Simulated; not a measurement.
# Se2KV2, HSE06: a self-consistent calculation at fixed positions

Program: an electronic-structure code (development build), plane waves with its own PAW datasets. The cell is a known structure type with other elements put in, at an estimated volume. It was generated, and needn't be a real material.

## Input

Lengths are in Å, energies in eV and positions fractional. Keys for the starting density, mixing and convergence are left out.

```yaml
crystal:
  lattice:
    - [0.0, 4.014879, 0.0]
    - [4.014879, 0.0, 0.0]
    - [2.007439, 2.007439, -6.9124]
  atoms:
    - { symbol: Se, position: [0.36, 0.36, 0.28] }
    - { symbol: Se, position: [0.64, 0.64, 0.72] }
    - { symbol: K, position: [0.0, 0.0, 0.0] }
    - { symbol: V, position: [0.75, 0.25, 0.5], spin: 2.0 }
    - { symbol: V, position: [0.25, 0.75, 0.5], spin: -2.0 }
kpoints:
  mp_grid: { grid: [5, 5, 3], shift: [0, 0, 0] }
magnetization:
  spin_polarized: true
scf:
  occupations: { method: gaussian, width: 0.0136 }
hamiltonian:
  pseudopotentials: { kind: paw }
  xc: hse06
basis:
  ecutwfc: 420
```

## Result

- Free energy: -18306.5397 eV per cell, -3661.3079 eV per atom (its zero depends on the PAW datasets)
- Energy extrapolated to zero smearing: -18306.5397 eV per cell
- Valence electrons: 67
- k-points at the start of the run: 24
- Spin: collinear
- Total spin moment of the cell: about -0.1 μB

Electrons near each atom are the smooth valence density's integral over a sphere (radii in Å: Se 1.40, K 1.40, V 1.40). The spheres may overlap, only waves up to 11 Å⁻¹ are summed, and the values aren't ionic charges. The spin moments are the program's own, from other spheres that don't overlap.

| Atom | Electrons | Spin moment, μB |
|---|---|---|
| Se 1 | 15.27 | 0.00 |
| Se 2 | 15.27 | 0.00 |
| K 3 | 7.82 | 0.00 |
| V 4 | 12.21 | 2.02 |
| V 5 | 12.21 | -2.07 |

Long-wave Fourier components of the smooth valence density, as its integral over the cell times exp(-iG·r), in electrons:

| h k l | d, Å | Re | Im |
|---|---|---|---|
| 0 0 1 | 6.912 | -21.3 | 0.00 |
| 0 1 0 | 3.856 | -9.87 | 0.00 |
| 1 0 0 | 3.856 | -9.89 | 0.00 |
| 0 1 1 | 3.856 | -9.87 | 0.00 |
| 1 0 1 | 3.856 | -9.85 | 0.02 |
| 0 0 2 | 3.456 | 1.78 | 0.00 |
| 0 1 2 | 3.027 | 24.2 | 0.00 |
| 0 1 -1 | 3.027 | 24.2 | 0.00 |
| 1 0 2 | 3.027 | 24.2 | -0.03 |
| 1 0 -1 | 3.027 | 24.2 | -0.02 |
| 1 1 1 | 2.839 | 9.88 | 0.02 |
| 1 -1 0 | 2.839 | 9.88 | 0.02 |
| 1 1 0 | 2.626 | 15.8 | -0.02 |
| 1 1 2 | 2.626 | 15.8 | -0.01 |

This state isn't known to be the ground state.
